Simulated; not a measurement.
# Co4Lu2, PBEsol: a self-consistent calculation at fixed positions

Program: an electronic-structure code (development build), plane waves with its own PAW datasets. The cell is a known structure type with other elements put in, at an estimated volume. It was generated, and needn't be a real material.

## Input

Lengths are in Å, energies in eV and positions fractional. Keys for the starting density, mixing and convergence are left out.

```yaml
crystal:
  lattice:
    - [0.0, 3.605762, 3.605762]
    - [3.605762, 0.0, 3.605762]
    - [3.605762, 3.605762, 0.0]
  atoms:
    - { symbol: Co, position: [0.625, 0.625, 0.625] }
    - { symbol: Co, position: [0.125, 0.625, 0.625] }
    - { symbol: Co, position: [0.625, 0.625, 0.125] }
    - { symbol: Co, position: [0.625, 0.125, 0.625] }
    - { symbol: Lu, position: [0.0, 0.0, 0.0] }
    - { symbol: Lu, position: [0.25, 0.25, 0.25] }
kpoints:
  mp_grid: { grid: [4, 4, 4], shift: [0.0, 0.0, 0.0] }
magnetization:
  spin_polarized: false
scf:
  occupations: { method: tetrahedron }
  lower_state_search: "off"
hamiltonian:
  pseudopotentials: { kind: paw }
  xc: pbesol
basis:
  ecutwfc: 420
```

## Result

- Free energy: -49595.9311 eV per cell, -8265.9885 eV per atom (its zero depends on the PAW datasets)
- Valence electrons: 118
- k-points at the start of the run: 8
- Spin: not polarised

Electrons near each atom are the smooth valence density's integral over a sphere (radii in Å: Co 1.39, Lu 1.40). The spheres may overlap, only waves up to 11 Å⁻¹ are summed, and the values aren't ionic charges.

| Atom | Electrons |
|---|---|
| Co 1 | 16.70 |
| Co 2 | 16.70 |
| Co 3 | 16.70 |
| Co 4 | 16.70 |
| Lu 5 | 22.99 |
| Lu 6 | 22.99 |

Long-wave Fourier components of the smooth valence density, as its integral over the cell times exp(-iG·r), in electrons:

| h k l | d, Å | Re | Im |
|---|---|---|---|
| 0 1 0 | 4.164 | -0.29 | 0.29 |
| 1 0 0 | 4.164 | -0.29 | 0.29 |
| 1 1 1 | 4.164 | -0.29 | -0.29 |
| 0 0 1 | 4.164 | -0.29 | 0.29 |
| 1 2 1 | 2.550 | 30.8 | 0.00 |
| 1 -1 0 | 2.550 | 30.8 | 0.00 |
| 2 1 1 | 2.550 | 30.8 | 0.00 |
| 0 1 -1 | 2.550 | 30.8 | 0.00 |
| 1 0 -1 | 2.550 | 30.8 | 0.00 |
| 1 1 2 | 2.550 | 30.8 | 0.00 |
| 0 2 1 | 2.174 | 28.1 | 28.1 |
| 1 1 -1 | 2.174 | 28.1 | -28.1 |
| 1 2 0 | 2.174 | 28.1 | 28.1 |
| 1 -1 1 | 2.174 | 28.1 | -28.1 |

This state isn't known to be the ground state.
